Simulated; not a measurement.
# Cu2FeC6N6, PBEsol: a self-consistent calculation at fixed positions

Program: an electronic-structure code (development build), plane waves with its own PAW datasets. The cell is strained, with displaced atoms. It was generated, and needn't be a real material.

## Input

Lengths are in Å, energies in eV and positions fractional. Keys for the starting density, mixing and convergence are left out.

```yaml
crystal:
  lattice:
    - [0.045829, 5.165259, 4.908209]
    - [5.21214, -0.042871, 4.996909]
    - [5.152715, 5.194534, 0.016554]
  atoms:
    - { symbol: Cu, position: [0.510252, 0.495684, 0.488247] }
    - { symbol: Cu, position: [0.261908, 0.239228, 0.252306] }
    - { symbol: Fe, position: [0.984126, 0.016861, 0.011599] }
    - { symbol: C, position: [0.804454, 0.20384, 0.189084] }
    - { symbol: C, position: [0.815646, 0.194756, 0.803641] }
    - { symbol: C, position: [0.193647, 0.827688, 0.808305] }
    - { symbol: C, position: [0.166992, 0.820806, 0.187963] }
    - { symbol: C, position: [0.81777, 0.818066, 0.186279] }
    - { symbol: C, position: [0.209286, 0.176966, 0.787033] }
    - { symbol: "N", position: [0.683204, 0.314073, 0.317462] }
    - { symbol: "N", position: [0.702341, 0.317407, 0.666188] }
    - { symbol: "N", position: [0.30834, 0.699661, 0.699016] }
    - { symbol: "N", position: [0.306634, 0.694574, 0.335756] }
    - { symbol: "N", position: [0.686459, 0.673479, 0.30978] }
    - { symbol: "N", position: [0.319647, 0.302142, 0.695395] }
kpoints:
  mp_grid: { grid: [3, 3, 3], shift: [0.5, 0.5, 0.5] }
magnetization:
  spin_polarized: true
scf:
  occupations: { method: fermi_dirac }
hamiltonian:
  pseudopotentials: { kind: paw }
  xc: pbesol
basis:
  ecutwfc: 420
```

## Result

- Free energy: -21359.8746 eV per cell, -1423.9916 eV per atom (its zero depends on the PAW datasets)
- Energy extrapolated to zero smearing: -21359.8030 eV per cell
- Valence electrons: 108
- k-points at the start of the run: 14
- Spin: collinear
- Total spin moment of the cell: about 1.8 μB

Electrons near each atom are the smooth valence density's integral over a sphere (radii in Å: Cu 1.40, Fe 1.40, C 1.06, N 1.02). The spheres may overlap, only waves up to 11 Å⁻¹ are summed, and the values aren't ionic charges. The spin moments are the program's own, from other spheres that don't overlap.

| Atom | Electrons | Spin moment, μB |
|---|---|---|
| Cu 1 | 20.22 | 0.81 |
| Cu 2 | 17.64 | -0.01 |
| Fe 3 | 17.34 | 0.20 |
| C 4 | 4.35 | 0.00 |
| C 5 | 4.04 | 0.00 |
| C 6 | 4.30 | 0.00 |
| C 7 | 3.60 | 0.00 |
| C 8 | 3.96 | 0.00 |
| C 9 | 4.51 | 0.01 |
| N 10 | 5.25 | 0.07 |
| N 11 | 5.01 | 0.07 |
| N 12 | 5.13 | 0.04 |
| N 13 | 4.72 | 0.11 |
| N 14 | 5.02 | 0.10 |
| N 15 | 5.30 | 0.06 |

Long-wave Fourier components of the smooth valence density, as its integral over the cell times exp(-iG·r), in electrons:

| h k l | d, Å | Re | Im |
|---|---|---|---|
| 0 1 0 | 5.961 | -3.81 | -19.5 |
| 1 1 1 | 5.894 | -5.08 | 15.7 |
| 0 0 1 | 5.868 | -7.18 | -19.0 |
| 1 0 0 | 5.822 | -6.62 | -14.5 |
| 1 0 1 | 5.201 | 34.6 | 1.49 |
| 0 1 1 | 5.159 | 32.8 | -0.08 |
| 1 1 0 | 4.943 | 33.4 | -1.91 |
| 1 -1 0 | 3.667 | 37.4 | -3.48 |
| 1 1 2 | 3.658 | 39.0 | 1.00 |
| 0 1 -1 | 3.609 | 38.7 | -0.16 |
| 1 2 1 | 3.607 | 38.4 | -0.92 |
| 2 1 1 | 3.558 | 39.1 | -1.97 |
| 1 0 -1 | 3.533 | 36.5 | -0.67 |
| 1 -1 1 | 3.140 | -4.36 | -13.0 |

This state isn't known to be the ground state.
